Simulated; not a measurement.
# Zn2Fe4O8, r2SCAN: a self-consistent calculation at fixed positions

Program: an electronic-structure code (development build), plane waves with its own PAW datasets. The cell is a known structure type with other elements put in, at an estimated volume. It was generated, and needn't be a real material.

## Input

Lengths are in Å, energies in eV and positions fractional. Keys for the starting density, mixing and convergence are left out.

```yaml
crystal:
  lattice:
    - [0.0, 4.13589768, 4.13589768]
    - [4.13589768, 0.0, 4.13589768]
    - [4.13589768, 4.13589768, 0.0]
  atoms:
    - { symbol: Zn, position: [0.125, 0.125, 0.125] }
    - { symbol: Zn, position: [0.875, 0.875, 0.875] }
    - { symbol: Fe, position: [0.5, 0.5, 0.5] }
    - { symbol: Fe, position: [0.0, 0.5, 0.5] }
    - { symbol: Fe, position: [0.5, 0.5, 0.0] }
    - { symbol: Fe, position: [0.5, 0.0, 0.5] }
    - { symbol: O, position: [0.2665, 0.2665, 0.2665] }
    - { symbol: O, position: [0.2995, 0.7335, 0.7335] }
    - { symbol: O, position: [0.2665, 0.2665, 0.7005] }
    - { symbol: O, position: [0.7335, 0.2995, 0.7335] }
    - { symbol: O, position: [0.7005, 0.2665, 0.2665] }
    - { symbol: O, position: [0.7335, 0.7335, 0.7335] }
    - { symbol: O, position: [0.2665, 0.7005, 0.2665] }
    - { symbol: O, position: [0.7335, 0.7335, 0.2995] }
kpoints:
  mp_grid: { grid: [4, 4, 4], shift: [0.0, 0.0, 0.0] }
magnetization:
  spin_polarized: false
scf:
  occupations: { method: fermi_dirac }
  lower_state_search: "off"
hamiltonian:
  pseudopotentials: { kind: paw }
  xc: r2scan
basis:
  ecutwfc: 500
```

## Result

- Free energy: -29141.5513 eV per cell, -2081.5394 eV per atom (its zero depends on the PAW datasets)
- Energy extrapolated to zero smearing: -29141.2100 eV per cell
- Valence electrons: 136
- k-points at the start of the run: 8
- Spin: not polarised

Electrons near each atom are the smooth valence density's integral over a sphere (radii in Å: Zn 1.40, Fe 1.40, O 0.95). The spheres may overlap, only waves up to 11 Å⁻¹ are summed, and the values aren't ionic charges.

| Atom | Electrons |
|---|---|
| Zn 1 | 11.45 |
| Zn 2 | 11.45 |
| Fe 3 | 16.70 |
| Fe 4 | 16.70 |
| Fe 5 | 16.70 |
| Fe 6 | 16.70 |
| O 7 | 5.75 |
| O 8 | 5.75 |
| O 9 | 5.75 |
| O 10 | 5.75 |
| O 11 | 5.75 |
| O 12 | 5.75 |
| O 13 | 5.75 |
| O 14 | 5.75 |

Long-wave Fourier components of the smooth valence density, as its integral over the cell times exp(-iG·r), in electrons:

| h k l | d, Å | Re | Im |
|---|---|---|---|
| 0 0 1 | 4.776 | -19.7 | 0.00 |
| 0 1 0 | 4.776 | -19.7 | 0.00 |
| 1 0 0 | 4.776 | -19.7 | 0.00 |
| 1 1 1 | 4.776 | 19.7 | 0.00 |
| 0 1 -1 | 2.925 | 18.0 | 0.00 |
| 1 0 -1 | 2.925 | 18.0 | 0.00 |
| 1 1 2 | 2.925 | -18.0 | 0.00 |
| 1 2 1 | 2.925 | -18.0 | 0.00 |
| 1 -1 0 | 2.925 | 18.0 | 0.00 |
| 2 1 1 | 2.925 | -18.0 | 0.00 |
| 0 1 2 | 2.494 | -29.2 | 0.00 |
| 0 2 1 | 2.494 | -29.2 | 0.00 |
| 1 0 2 | 2.494 | -29.2 | 0.00 |
| 1 1 -1 | 2.494 | 29.2 | 0.00 |

This state isn't known to be the ground state.
